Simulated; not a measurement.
# Mo2Os4S8, r2SCAN: a self-consistent calculation at fixed positions

Program: an electronic-structure code (development build), plane waves with its own PAW datasets. The cell is a known structure type with other elements put in, at an estimated volume. It was generated, and needn't be a real material.

## Input

Lengths are in Å, energies in eV and positions fractional. Keys for the starting density, mixing and convergence are left out.

```yaml
crystal:
  lattice:
    - [0.0, 4.917511, 4.917511]
    - [4.917511, 0.0, 4.917511]
    - [4.917511, 4.917511, 0.0]
  atoms:
    - { symbol: Mo, position: [0.0, 0.0, 0.0] }
    - { symbol: Mo, position: [0.25, 0.25, 0.25] }
    - { symbol: Os, position: [0.625, 0.625, 0.625] }
    - { symbol: Os, position: [0.125, 0.625, 0.625] }
    - { symbol: Os, position: [0.625, 0.625, 0.125] }
    - { symbol: Os, position: [0.625, 0.125, 0.625] }
    - { symbol: S, position: [0.385, 0.385, 0.385] }
    - { symbol: S, position: [0.405, 0.865, 0.865] }
    - { symbol: S, position: [0.385, 0.385, 0.845] }
    - { symbol: S, position: [0.865, 0.405, 0.865] }
    - { symbol: S, position: [0.845, 0.385, 0.385] }
    - { symbol: S, position: [0.865, 0.865, 0.865] }
    - { symbol: S, position: [0.385, 0.845, 0.385] }
    - { symbol: S, position: [0.865, 0.865, 0.405] }
kpoints:
  mp_grid: { grid: [3, 3, 3], shift: [0.0, 0.0, 0.0] }
magnetization:
  spin_polarized: false
scf:
  occupations: { method: fermi_dirac, width: 0.0155 }
  lower_state_search: "off"
hamiltonian:
  pseudopotentials: { kind: paw }
  xc: r2scan
basis:
  ecutwfc: 500
```

## Result

- Free energy: -62772.7901 eV per cell, -4483.7707 eV per atom (its zero depends on the PAW datasets)
- Energy extrapolated to zero smearing: -62772.7894 eV per cell
- Valence electrons: 140
- k-points at the start of the run: 4
- Spin: not polarised

Electrons near each atom are the smooth valence density's integral over a sphere (radii in Å: Mo 1.40, Os 1.40, S 1.32). The spheres may overlap, only waves up to 11 Å⁻¹ are summed, and the values aren't ionic charges.

| Atom | Electrons |
|---|---|
| Mo 1 | 12.94 |
| Mo 2 | 12.94 |
| Os 3 | 15.24 |
| Os 4 | 15.24 |
| Os 5 | 15.24 |
| Os 6 | 15.24 |
| S 7 | 5.79 |
| S 8 | 5.79 |
| S 9 | 5.79 |
| S 10 | 5.79 |
| S 11 | 5.79 |
| S 12 | 5.79 |
| S 13 | 5.79 |
| S 14 | 5.79 |

Long-wave Fourier components of the smooth valence density, as its integral over the cell times exp(-iG·r), in electrons:

| h k l | d, Å | Re | Im |
|---|---|---|---|
| 0 0 1 | 5.678 | -10.0 | 10.0 |
| 0 1 0 | 5.678 | -10.0 | 10.0 |
| 1 0 0 | 5.678 | -10.0 | 10.0 |
| 1 1 1 | 5.678 | -10.0 | -10.0 |
| 0 1 -1 | 3.477 | 18.0 | 0.00 |
| 1 0 -1 | 3.477 | 18.0 | 0.00 |
| 1 1 2 | 3.477 | 18.0 | 0.00 |
| 1 2 1 | 3.477 | 18.0 | 0.00 |
| 1 -1 0 | 3.477 | 18.0 | 0.00 |
| 2 1 1 | 3.477 | 18.0 | 0.00 |
| 0 1 2 | 2.965 | 20.0 | 20.0 |
| 0 2 1 | 2.965 | 20.0 | 20.0 |
| 1 0 2 | 2.965 | 20.0 | 20.0 |
| 1 1 -1 | 2.965 | 20.0 | -20.0 |

This state isn't known to be the ground state.
